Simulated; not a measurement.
# Sb2N6, a composed functional: a self-consistent calculation at fixed positions

Program: an electronic-structure code (development build), plane waves with its own PAW datasets. The cell is disordered. It was generated, and needn't be a real material.

## Input

Lengths are in Å, energies in eV and positions fractional. Keys for the starting density, mixing and convergence are left out.

```yaml
crystal:
  lattice:
    - [4.522208, 0.920378, -0.341163]
    - [-0.358219, 4.964011, -0.345453]
    - [0.797299, 0.628293, 5.197887]
  atoms:
    - { symbol: Sb, position: [0.773851, 0.39836, 0.150669] }
    - { symbol: Sb, position: [0.523455, 0.059609, 0.629433] }
    - { symbol: "N", position: [0.298847, 0.103599, 0.179305] }
    - { symbol: "N", position: [0.270582, 0.592102, 0.958057] }
    - { symbol: "N", position: [0.008585, 0.972251, 0.874442] }
    - { symbol: "N", position: [0.235801, 0.480109, 0.389931] }
    - { symbol: "N", position: [0.909517, 0.618182, 0.692649] }
    - { symbol: "N", position: [0.961008, 0.849751, 0.296113] }
kpoints:
  mp_grid: { grid: [4, 4, 4], shift: [0.5, 0.5, 0.5] }
magnetization:
  spin_polarized: false
scf:
  occupations: { method: fermi_dirac }
  lower_state_search: "off"
hamiltonian:
  pseudopotentials: { kind: paw }
  xc: { exchange: pbe, correlation: vwn5 }
basis:
  ecutwfc: 420
```

## Result

- Free energy: -15406.6309 eV per cell, -1925.8289 eV per atom (its zero depends on the PAW datasets)
- Energy extrapolated to zero smearing: -15406.5300 eV per cell
- Valence electrons: 60
- k-points at the start of the run: 32
- Spin: not polarised

Electrons near each atom are the smooth valence density's integral over a sphere (radii in Å: Sb 1.40, N 1.02). The spheres may overlap, only waves up to 11 Å⁻¹ are summed, and the values aren't ionic charges.

| Atom | Electrons |
|---|---|
| Sb 1 | 12.69 |
| Sb 2 | 12.68 |
| N 3 | 4.31 |
| N 4 | 4.26 |
| N 5 | 4.31 |
| N 6 | 4.30 |
| N 7 | 4.27 |
| N 8 | 4.27 |

Long-wave Fourier components of the smooth valence density, as its integral over the cell times exp(-iG·r), in electrons:

| h k l | d, Å | Re | Im |
|---|---|---|---|
| 0 0 1 | 5.269 | 1.78 | -3.60 |
| 0 1 0 | 4.943 | 0.67 | -5.03 |
| 1 0 0 | 4.566 | 0.68 | 3.67 |
| 0 1 1 | 3.654 | -12.1 | 9.19 |
| 1 0 1 | 3.623 | 8.42 | -4.17 |
| 1 1 0 | 3.595 | -4.00 | 4.99 |
| 0 1 -1 | 3.558 | -2.06 | -10.8 |
| 1 0 -1 | 3.300 | 5.15 | 6.57 |
| 1 -1 0 | 3.156 | -10.4 | -11.4 |
| 1 1 1 | 3.107 | 4.56 | -16.9 |
| 1 1 -1 | 2.848 | 18.8 | -1.84 |
| 1 -1 1 | 2.767 | -0.49 | -5.09 |
| 1 -1 -1 | 2.652 | 5.94 | 1.22 |
| 0 0 2 | 2.634 | -6.37 | -10.6 |

This state isn't known to be the ground state.
